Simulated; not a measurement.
# Se2K2Cu2, a composed functional: a self-consistent calculation at fixed positions

Program: an electronic-structure code (development build), plane waves with its own PAW datasets. The cell matches entry 7221372 of the Crystallography Open Database, at 0.997 times its volume per atom.

## Input

Lengths are in Å, energies in eV and positions fractional. Keys for the starting density, mixing and convergence are left out.

```yaml
crystal:
  lattice:
    - [4.17570925, 0.0, 0.0]
    - [-2.08785462, 3.61627409, 0.0]
    - [0.0, 0.0, 9.53020723]
  atoms:
    - { symbol: Se, position: [0.3333, 0.6667, 0.25] }
    - { symbol: Se, position: [0.6666, 0.3333, 0.75] }
    - { symbol: K, position: [0.0, 0.0, 0.0] }
    - { symbol: K, position: [0.0, 0.0, 0.5] }
    - { symbol: Cu, position: [0.3333, 0.6667, 0.75] }
    - { symbol: Cu, position: [0.6666, 0.3333, 0.25] }
kpoints:
  mp_grid: { grid: [5, 5, 2], shift: [0.0, 0.0, 0.0] }
magnetization:
  spin_polarized: false
scf:
  occupations: { method: fermi_dirac }
  lower_state_search: "off"
hamiltonian:
  pseudopotentials: { kind: paw }
  xc: { exchange: rpw86, correlation: lda }
basis:
  ecutwfc: 420
```

## Result

- Free energy: -27609.6983 eV per cell, -4601.6164 eV per atom (its zero depends on the PAW datasets)
- Energy extrapolated to zero smearing: -27609.6939 eV per cell
- Valence electrons: 88
- k-points at the start of the run: 18
- Spin: not polarised

Electrons near each atom are the smooth valence density's integral over a sphere (radii in Å: Se 1.40, K 1.40, Cu 1.40). The spheres may overlap, only waves up to 11 Å⁻¹ are summed, and the values aren't ionic charges.

| Atom | Electrons |
|---|---|
| Se 1 | 15.19 |
| Se 2 | 15.19 |
| K 3 | 7.84 |
| K 4 | 7.84 |
| Cu 5 | 18.60 |
| Cu 6 | 18.60 |

Long-wave Fourier components of the smooth valence density, as its integral over the cell times exp(-iG·r), in electrons:

| h k l | d, Å | Re | Im |
|---|---|---|---|
| 0 0 2 | 4.765 | -47.5 | 0.00 |
| 0 1 0 | 3.616 | -16.2 | 0.00 |
| 1 0 0 | 3.616 | -16.2 | -0.01 |
| 1 -1 0 | 3.616 | -16.2 | -0.01 |
| 0 1 1 | 3.381 | -6.15 | 0.00 |
| 0 1 -1 | 3.381 | 6.15 | 0.00 |
| 1 0 1 | 3.381 | 6.15 | 0.00 |
| 1 0 -1 | 3.381 | -6.15 | 0.00 |
| 1 -1 1 | 3.381 | -6.15 | 0.00 |
| 1 -1 -1 | 3.381 | 6.15 | 0.00 |
| 0 1 2 | 2.881 | 34.7 | 0.00 |
| 0 1 -2 | 2.881 | 34.7 | 0.00 |
| 1 0 2 | 2.881 | 34.8 | 0.01 |
| 1 0 -2 | 2.881 | 34.8 | 0.01 |

This state isn't known to be the ground state.
